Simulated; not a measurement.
# CoLa2In8, r2SCAN with spin-orbit coupling: a self-consistent calculation at fixed positions

Program: an electronic-structure code (development build), plane waves with its own PAW datasets. The cell is a known structure type with other elements put in, at an estimated volume. It was generated, and needn't be a real material.

## Input

Lengths are in Å, energies in eV and positions fractional. Keys for the starting density, mixing and convergence are left out.

```yaml
crystal:
  lattice:
    - [4.648713, 0.0, 0.0]
    - [0.0, 4.648713, 0.0]
    - [0.0, 0.0, 12.162123]
  atoms:
    - { symbol: Co, position: [0.0, 0.0, 0.5] }
    - { symbol: La, position: [0.0, 0.0, 0.80526] }
    - { symbol: La, position: [0.0, 0.0, 0.19474] }
    - { symbol: In, position: [0.5, 0.0, 0.0] }
    - { symbol: In, position: [0.0, 0.5, 0.0] }
    - { symbol: In, position: [0.0, 0.5, 0.61836] }
    - { symbol: In, position: [0.5, 0.0, 0.61836] }
    - { symbol: In, position: [0.0, 0.5, 0.38164] }
    - { symbol: In, position: [0.5, 0.0, 0.38164] }
    - { symbol: In, position: [0.5, 0.5, 0.80366] }
    - { symbol: In, position: [0.5, 0.5, 0.19634] }
kpoints:
  mp_grid: { grid: [4, 4, 2], shift: [0.0, 0.0, 0.0] }
magnetization:
  noncollinear: true
  spin_orbit: true
scf:
  occupations: { method: fermi_dirac }
hamiltonian:
  pseudopotentials: { kind: paw_fr }
  xc: r2scan
basis:
  ecutwfc: 500
```

## Result

- Free energy: -62453.7047 eV per cell, -5677.6095 eV per atom (its zero depends on the PAW datasets)
- Energy extrapolated to zero smearing: -62453.6264 eV per cell
- Valence electrons: 143
- k-points at the start of the run: 12
- Spin: spinor wavefunctions, with every site's spin moment under 0.01 μB

Electrons near each atom are the smooth valence density's integral over a sphere (radii in Å: Co 1.39, La 1.40, In 1.40). The spheres may overlap, only waves up to 11 Å⁻¹ are summed, and the values aren't ionic charges.

| Atom | Electrons |
|---|---|
| Co 1 | 16.59 |
| La 2 | 8.30 |
| La 3 | 8.30 |
| In 4 | 11.47 |
| In 5 | 11.47 |
| In 6 | 11.53 |
| In 7 | 11.53 |
| In 8 | 11.53 |
| In 9 | 11.53 |
| In 10 | 11.52 |
| In 11 | 11.52 |

Long-wave Fourier components of the smooth valence density, as its integral over the cell times exp(-iG·r), in electrons:

| h k l | d, Å | Re | Im |
|---|---|---|---|
| 0 0 1 | 12.162 | -13.2 | 0.00 |
| 0 0 2 | 6.081 | 11.5 | 0.00 |
| 0 1 0 | 4.649 | 8.68 | 0.00 |
| 1 0 0 | 4.649 | 8.68 | 0.00 |
| 0 1 1 | 4.342 | -16.8 | 0.00 |
| 0 1 -1 | 4.342 | -16.8 | 0.00 |
| 1 0 1 | 4.342 | -16.8 | 0.00 |
| 1 0 -1 | 4.342 | -16.8 | 0.00 |
| 0 0 3 | 4.054 | 1.09 | 0.00 |
| 0 1 2 | 3.693 | 19.5 | 0.00 |
| 0 1 -2 | 3.693 | 19.5 | 0.00 |
| 1 0 2 | 3.693 | 19.5 | 0.00 |
| 1 0 -2 | 3.693 | 19.5 | 0.00 |
| 1 1 0 | 3.287 | -10.4 | 0.00 |

This state isn't known to be the ground state.
